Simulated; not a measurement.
# Sb2F6Bi4Y2Au2, PBE: a self-consistent calculation at fixed positions

Program: an electronic-structure code (development build), plane waves with its own PAW datasets. The cell is a stack of two films. It was generated, and needn't be a real material.

## Input

Lengths are in Å, energies in eV and positions fractional. Keys for the starting density, mixing and convergence are left out.

```yaml
crystal:
  lattice:
    - [9.838045, -0.068843, -0.082836]
    - [-0.616432, 4.522299, 0.095229]
    - [-0.07554, 0.174956, 8.645543]
  atoms:
    - { symbol: Sb, position: [0.702314, 0.447825, 0.301284] }
    - { symbol: Sb, position: [0.173582, 0.174022, 0.230589] }
    - { symbol: F, position: [0.650025, 0.92546, 0.170656] }
    - { symbol: F, position: [0.247336, 0.716139, 0.376408] }
    - { symbol: F, position: [0.25268, 0.715482, 0.022433] }
    - { symbol: F, position: [0.912382, 0.05415, 0.362158] }
    - { symbol: F, position: [0.981367, 0.598259, 0.158008] }
    - { symbol: F, position: [0.445616, 0.314637, 0.100958] }
    - { symbol: Bi, position: [0.76391, 0.007522, 0.550592] }
    - { symbol: Bi, position: [0.129995, 0.496895, 0.80828] }
    - { symbol: "Y", position: [0.704337, 0.499828, 0.811423] }
    - { symbol: "Y", position: [0.186282, 0.999461, 0.549909] }
    - { symbol: Bi, position: [0.451455, 0.495984, 0.538443] }
    - { symbol: Bi, position: [0.446804, 0.994385, 0.80964] }
    - { symbol: Au, position: [0.946382, 0.493398, 0.552759] }
    - { symbol: Au, position: [0.950507, 0.966191, 0.817181] }
kpoints:
  mp_grid: { grid: [2, 4, 2], shift: [0.0, 0.0, 0.0] }
magnetization:
  spin_polarized: false
scf:
  occupations: { method: fermi_dirac }
  lower_state_search: "off"
hamiltonian:
  pseudopotentials: { kind: paw }
  xc: pbe
basis:
  ecutwfc: 420
```

## Result

- Free energy: -101398.0584 eV per cell, -6337.3786 eV per atom (its zero depends on the PAW datasets)
- Energy extrapolated to zero smearing: -101397.9437 eV per cell
- Valence electrons: 192
- k-points at the start of the run: 12
- Spin: not polarised

Electrons near each atom are the smooth valence density's integral over a sphere (radii in Å: Sb 1.40, F 0.96, Bi 1.40, Y 1.40, Au 1.40). The spheres may overlap, only waves up to 11 Å⁻¹ are summed, and the values aren't ionic charges.

| Atom | Electrons |
|---|---|
| Sb 1 | 12.69 |
| Sb 2 | 12.64 |
| F 3 | 6.58 |
| F 4 | 6.67 |
| F 5 | 6.61 |
| F 6 | 6.65 |
| F 7 | 6.55 |
| F 8 | 6.55 |
| Bi 9 | 12.92 |
| Bi 10 | 12.80 |
| Y 11 | 8.73 |
| Y 12 | 8.95 |
| Bi 13 | 12.80 |
| Bi 14 | 12.73 |
| Au 15 | 17.91 |
| Au 16 | 17.82 |

Long-wave Fourier components of the smooth valence density, as its integral over the cell times exp(-iG·r), in electrons:

| h k l | d, Å | Re | Im |
|---|---|---|---|
| 1 0 0 | 9.738 | 24.1 | 1.66 |
| 0 0 1 | 8.639 | -24.1 | 13.5 |
| 1 0 -1 | 6.500 | -7.64 | -21.7 |
| 1 0 1 | 6.426 | -9.47 | -5.62 |
| 2 0 0 | 4.869 | 2.56 | 2.28 |
| 0 1 0 | 4.515 | -4.54 | -0.72 |
| 1 -1 0 | 4.337 | -0.19 | -4.29 |
| 0 0 2 | 4.320 | -14.0 | 2.84 |
| 2 0 -1 | 4.263 | 22.1 | -36.8 |
| 2 0 1 | 4.221 | -10.3 | 13.3 |
| 0 1 1 | 4.069 | -1.27 | 11.3 |
| 1 0 -2 | 3.966 | -5.16 | -11.4 |
| 1 -1 -1 | 3.946 | 4.89 | 3.08 |
| 0 1 -1 | 3.937 | 17.7 | -2.49 |

This state isn't known to be the ground state.
